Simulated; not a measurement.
# Ni2Mn4O8, PBEsol: a self-consistent calculation at fixed positions

Program: an electronic-structure code (development build), plane waves with its own PAW datasets. The cell is a known structure type with other elements put in, at an estimated volume. It was generated, and needn't be a real material.

## Input

Lengths are in Å, energies in eV and positions fractional. Keys for the starting density, mixing and convergence are left out.

```yaml
crystal:
  lattice:
    - [0.0, 5.91823718, 0.0]
    - [5.91823718, 0.0, 0.0]
    - [2.95911859, 2.95911859, -4.31914537]
  atoms:
    - { symbol: Ni, position: [0.625, 0.375, 0.25] }
    - { symbol: Ni, position: [0.375, 0.625, 0.75] }
    - { symbol: Mn, position: [0.0, 0.0, 0.0] }
    - { symbol: Mn, position: [0.0, 0.5, 0.5] }
    - { symbol: Mn, position: [0.5, 0.0, 0.0] }
    - { symbol: Mn, position: [0.0, 0.0, 0.5] }
    - { symbol: O, position: [0.2158, 0.2337, 0.5326] }
    - { symbol: O, position: [0.2337, 0.7516, 0.0326] }
    - { symbol: O, position: [0.7516, 0.2337, 0.5326] }
    - { symbol: O, position: [0.2337, 0.2158, 0.0326] }
    - { symbol: O, position: [0.7842, 0.7663, 0.4674] }
    - { symbol: O, position: [0.7663, 0.7842, 0.9674] }
    - { symbol: O, position: [0.2484, 0.7663, 0.4674] }
    - { symbol: O, position: [0.7663, 0.2484, 0.9674] }
kpoints:
  mp_grid: { grid: [4, 4, 4], shift: [0.0, 0.0, 0.5] }
magnetization:
  spin_polarized: false
scf:
  occupations: { method: methfessel_paxton, width: 0.0382 }
  lower_state_search: "off"
hamiltonian:
  pseudopotentials: { kind: paw }
  xc: pbesol
basis:
  ecutwfc: 420
```

## Result

- Free energy: -31565.7348 eV per cell, -2254.6953 eV per atom (its zero depends on the PAW datasets)
- Energy extrapolated to zero smearing: -31565.7343 eV per cell
- Valence electrons: 144
- k-points at the start of the run: 11
- Spin: not polarised

Electrons near each atom are the smooth valence density's integral over a sphere (radii in Å: Ni 1.38, Mn 1.40, O 0.95). The spheres may overlap, only waves up to 11 Å⁻¹ are summed, and the values aren't ionic charges.

| Atom | Electrons |
|---|---|
| Ni 1 | 17.60 |
| Ni 2 | 17.60 |
| Mn 3 | 14.98 |
| Mn 4 | 14.98 |
| Mn 5 | 14.98 |
| Mn 6 | 14.98 |
| O 7 | 5.61 |
| O 8 | 5.61 |
| O 9 | 5.61 |
| O 10 | 5.61 |
| O 11 | 5.61 |
| O 12 | 5.61 |
| O 13 | 5.61 |
| O 14 | 5.61 |

Long-wave Fourier components of the smooth valence density, as its integral over the cell times exp(-iG·r), in electrons:

| h k l | d, Å | Re | Im |
|---|---|---|---|
| 0 1 0 | 4.882 | 7.52 | 0.00 |
| 0 1 1 | 4.882 | 7.52 | 0.00 |
| 1 0 0 | 4.882 | 7.52 | 0.00 |
| 1 0 1 | 4.882 | -7.52 | 0.00 |
| 1 1 0 | 3.006 | 27.8 | 0.00 |
| 1 1 2 | 3.006 | -27.8 | 0.00 |
| 1 -1 1 | 3.006 | -27.8 | 0.00 |
| 1 -1 -1 | 3.006 | 27.8 | 0.00 |
| 0 2 1 | 2.959 | 27.2 | 0.00 |
| 2 0 1 | 2.959 | -27.2 | 0.00 |
| 0 1 2 | 2.589 | 33.4 | 0.00 |
| 0 1 -1 | 2.589 | 33.4 | 0.00 |
| 1 0 2 | 2.589 | 33.4 | 0.00 |
| 1 0 -1 | 2.589 | -33.4 | 0.00 |

This state isn't known to be the ground state.
